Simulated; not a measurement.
# Au2O2Cs6, a composed functional: a self-consistent calculation at fixed positions

Program: an electronic-structure code (development build), plane waves with its own PAW datasets. The cell matches entry 1510109 of the Crystallography Open Database, at 1.002 times its volume per atom.

## Input

Lengths are in Å, energies in eV and positions fractional. Keys for the starting density, mixing and convergence are left out.

```yaml
crystal:
  lattice:
    - [7.833957, 0.0, 0.0]
    - [-3.916978, 6.784407, 0.0]
    - [0.0, 0.0, 7.063568]
  atoms:
    - { symbol: Au, position: [0.6667, 0.3333, 0.25] }
    - { symbol: Au, position: [0.3334, 0.6667, 0.75] }
    - { symbol: O, position: [0.0, 0.0, 0.0] }
    - { symbol: O, position: [0.0, 0.0, 0.5] }
    - { symbol: Cs, position: [0.1598, 0.3196, 0.25] }
    - { symbol: Cs, position: [0.8402, 0.1598, 0.75] }
    - { symbol: Cs, position: [0.6804, 0.8402, 0.25] }
    - { symbol: Cs, position: [0.8402, 0.6804, 0.75] }
    - { symbol: Cs, position: [0.1598, 0.8402, 0.25] }
    - { symbol: Cs, position: [0.3196, 0.1598, 0.75] }
kpoints:
  mp_grid: { grid: [2, 2, 2], shift: [0, 0, 0] }
magnetization:
  spin_polarized: false
scf:
  occupations: { method: fermi_dirac }
hamiltonian:
  pseudopotentials: { kind: paw }
  xc:
    exchange: pbe
    correlation: pbe
    exx: [{ coeff: 0.384, omega: 0.706 }, { coeff: 0.133 }]
basis:
  ecutwfc: 420
```

## Result

The hybrid ran on the mesh above. Its free energy and density were then corrected to a 3×3×3 mesh, by adding the change that a PBE run showed between the two meshes.

- Free energy: -61504.6770 eV per cell, -6150.4677 eV per atom (its zero depends on the PAW datasets)
- Valence electrons: 104
- k-points at the start of the run: 6
- Spin: not polarised

Electrons near each atom are the smooth valence density's integral over a sphere (radii in Å: Au 1.40, O 0.95, Cs 1.40). The spheres may overlap, only waves up to 11 Å⁻¹ are summed, and the values aren't ionic charges.

| Atom | Electrons |
|---|---|
| Au 1 | 17.79 |
| Au 2 | 17.79 |
| O 3 | 5.60 |
| O 4 | 5.60 |
| Cs 5 | 6.71 |
| Cs 6 | 6.71 |
| Cs 7 | 6.71 |
| Cs 8 | 6.71 |
| Cs 9 | 6.71 |
| Cs 10 | 6.71 |

Long-wave Fourier components of the smooth valence density, as its integral over the cell times exp(-iG·r), in electrons:

| h k l | d, Å | Re | Im |
|---|---|---|---|
| 0 1 0 | 6.784 | 3.92 | 0.00 |
| 1 0 0 | 6.784 | 3.91 | 0.01 |
| 1 -1 0 | 6.784 | 3.91 | 0.01 |
| 0 1 1 | 4.893 | -18.5 | 0.00 |
| 0 1 -1 | 4.893 | 18.5 | 0.00 |
| 1 0 1 | 4.893 | 18.5 | -0.01 |
| 1 0 -1 | 4.893 | -18.5 | 0.01 |
| 1 -1 1 | 4.893 | -18.5 | 0.01 |
| 1 -1 -1 | 4.893 | 18.5 | -0.01 |
| 1 1 0 | 3.917 | 30.6 | -0.01 |
| 1 -2 0 | 3.917 | 30.6 | -0.01 |
| 2 -1 0 | 3.917 | 30.6 | -0.02 |
| 0 0 2 | 3.532 | -40.4 | 0.00 |
| 0 2 0 | 3.392 | -14.2 | 0.00 |

This state isn't known to be the ground state.
